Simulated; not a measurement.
# Ca2Ti2O6, PBE: a self-consistent calculation at fixed positions

Program: an electronic-structure code (development build), plane waves with its own PAW datasets. The cell is strained, with displaced atoms. It was generated, and needn't be a real material.

## Input

Lengths are in Å, energies in eV and positions fractional. Keys for the starting density, mixing and convergence are left out.

```yaml
crystal:
  lattice:
    - [-0.030364, 5.633185, 0.025218]
    - [5.403505, -0.030364, 0.080919]
    - [2.629301, 2.783562, -3.884755]
  atoms:
    - { symbol: Ca, position: [0.748136, 0.263179, 0.492153] }
    - { symbol: Ca, position: [0.264213, 0.741159, 0.475107] }
    - { symbol: Ti, position: [0.001019, 0.00509, 0.980312] }
    - { symbol: Ti, position: [0.519213, 0.502745, 0.988233] }
    - { symbol: O, position: [0.245252, 0.255209, 0.475402] }
    - { symbol: O, position: [0.769521, 0.766244, 0.496217] }
    - { symbol: O, position: [0.746294, 0.23899, 0.973166] }
    - { symbol: O, position: [0.228846, 0.252488, 0.010799] }
    - { symbol: O, position: [0.270199, 0.751746, 0.037431] }
    - { symbol: O, position: [0.774867, 0.73098, 0.98738] }
kpoints:
  mp_grid: { grid: [4, 4, 5], shift: [0.0, 0.0, 0.5] }
magnetization:
  spin_polarized: false
scf:
  occupations: { method: fermi_dirac }
  lower_state_search: "off"
hamiltonian:
  pseudopotentials: { kind: paw }
  xc: pbe
basis:
  ecutwfc: 420
```

## Result

- Free energy: -12053.0730 eV per cell, -1205.3073 eV per atom (its zero depends on the PAW datasets)
- Energy extrapolated to zero smearing: -12053.0729 eV per cell
- Valence electrons: 80
- k-points at the start of the run: 42
- Spin: not polarised

Electrons near each atom are the smooth valence density's integral over a sphere (radii in Å: Ca 1.40, Ti 1.40, O 0.95). The spheres may overlap, only waves up to 11 Å⁻¹ are summed, and the values aren't ionic charges.

| Atom | Electrons |
|---|---|
| Ca 1 | 8.34 |
| Ca 2 | 8.38 |
| Ti 3 | 11.83 |
| Ti 4 | 12.16 |
| O 5 | 5.71 |
| O 6 | 5.70 |
| O 7 | 5.74 |
| O 8 | 5.69 |
| O 9 | 5.70 |
| O 10 | 5.76 |

Long-wave Fourier components of the smooth valence density, as its integral over the cell times exp(-iG·r), in electrons:

| h k l | d, Å | Re | Im |
|---|---|---|---|
| 1 0 0 | 4.601 | 0.90 | 0.99 |
| 1 0 1 | 4.561 | -3.85 | 1.60 |
| 0 1 0 | 4.517 | -0.95 | -0.15 |
| 0 1 1 | 4.394 | 1.75 | 0.33 |
| 0 0 1 | 3.936 | 13.7 | -0.92 |
| 1 -1 0 | 3.921 | 13.7 | 0.11 |
| 1 1 1 | 3.877 | 13.1 | -1.80 |
| 2 0 1 | 2.816 | 16.0 | 1.13 |
| 1 1 0 | 2.801 | 15.4 | -1.33 |
| 1 -1 1 | 2.799 | 15.6 | 1.18 |
| 1 -1 -1 | 2.757 | 14.6 | -2.74 |
| 1 1 2 | 2.725 | 13.8 | 1.38 |
| 0 2 1 | 2.701 | 15.2 | -0.08 |
| 2 -1 1 | 2.394 | 2.01 | 1.10 |

This state isn't known to be the ground state.
